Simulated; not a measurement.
# Pd4Er4Ge8, PBE: a self-consistent calculation at fixed positions

Program: an electronic-structure code (development build), plane waves with its own PAW datasets. The cell is a known structure type with other elements put in, then strained and with its atoms displaced. It was generated, and needn't be a real material.

## Input

Lengths are in Å, energies in eV and positions fractional. Keys for the starting density, mixing and convergence are left out.

```yaml
crystal:
  lattice:
    - [0.128234, 0.120501, 9.063085]
    - [4.366918, 0.01088, 0.063259]
    - [2.139967, 8.145166, -4.387231]
  atoms:
    - { symbol: Pd, position: [0.396092, 0.343618, 0.291235] }
    - { symbol: Pd, position: [0.103838, 0.636152, 0.703233] }
    - { symbol: Pd, position: [0.595159, 0.644464, 0.700466] }
    - { symbol: Pd, position: [0.899536, 0.348986, 0.290912] }
    - { symbol: Er, position: [0.68228, 0.827678, 0.366218] }
    - { symbol: Er, position: [0.31751, 0.168564, 0.629556] }
    - { symbol: Ge, position: [0.582049, 0.397677, 0.165938] }
    - { symbol: Ge, position: [0.416778, 0.601159, 0.838104] }
    - { symbol: Ge, position: [0.067553, 0.409155, 0.147917] }
    - { symbol: Ge, position: [0.927597, 0.583004, 0.856964] }
    - { symbol: Er, position: [0.260999, 0.011502, 0.001007] }
    - { symbol: Er, position: [0.741797, 0.9979, 0.01812] }
    - { symbol: Ge, position: [0.620972, 0.194767, 0.569216] }
    - { symbol: Ge, position: [0.053155, 0.807418, 0.416602] }
    - { symbol: Ge, position: [0.370174, 0.802951, 0.419167] }
    - { symbol: Ge, position: [0.95683, 0.219718, 0.584586] }
kpoints:
  mp_grid: { grid: [3, 4, 3], shift: [0.5, 0.5, 0.5] }
magnetization:
  spin_polarized: false
scf:
  occupations: { method: gaussian, width: 0.0793 }
  lower_state_search: "off"
hamiltonian:
  pseudopotentials: { kind: paw }
  xc: pbe
basis:
  ecutwfc: 420
```

## Result

- Free energy: -110603.8895 eV per cell, -6912.7431 eV per atom (its zero depends on the PAW datasets)
- Energy extrapolated to zero smearing: -110603.6560 eV per cell
- Valence electrons: 272
- k-points at the start of the run: 18
- Spin: not polarised

Electrons near each atom are the smooth valence density's integral over a sphere (radii in Å: Pd 1.40, Er 1.40, Ge 1.40). The spheres may overlap, only waves up to 11 Å⁻¹ are summed, and the values aren't ionic charges.

| Atom | Electrons |
|---|---|
| Pd 1 | 17.58 |
| Pd 2 | 17.56 |
| Pd 3 | 17.51 |
| Pd 4 | 17.57 |
| Er 5 | 20.16 |
| Er 6 | 20.15 |
| Ge 7 | 13.19 |
| Ge 8 | 13.15 |
| Ge 9 | 12.94 |
| Ge 10 | 12.85 |
| Er 11 | 19.87 |
| Er 12 | 19.87 |
| Ge 13 | 13.03 |
| Ge 14 | 13.00 |
| Ge 15 | 13.04 |
| Ge 16 | 12.97 |

Long-wave Fourier components of the smooth valence density, as its integral over the cell times exp(-iG·r), in electrons:

| h k l | d, Å | Re | Im |
|---|---|---|---|
| 0 0 1 | 8.198 | -22.1 | -4.43 |
| 1 0 0 | 8.020 | -12.2 | -2.04 |
| 1 0 -1 | 7.840 | -13.1 | 1.38 |
| 1 0 1 | 4.736 | 23.8 | 1.32 |
| 1 0 -2 | 4.625 | 13.3 | -0.20 |
| 2 0 -1 | 4.529 | -31.8 | 0.32 |
| 0 1 1 | 4.223 | -22.2 | -5.43 |
| 0 1 0 | 4.214 | -7.06 | -3.31 |
| 0 0 2 | 4.099 | -9.08 | -5.00 |
| 2 0 0 | 4.010 | 4.20 | 0.24 |
| 1 1 0 | 3.977 | -16.3 | -2.10 |
| 2 0 -2 | 3.920 | -1.68 | -2.21 |
| 1 -1 -1 | 3.889 | -9.47 | 1.15 |
| 1 1 1 | 3.601 | 2.56 | 0.19 |

This state isn't known to be the ground state.
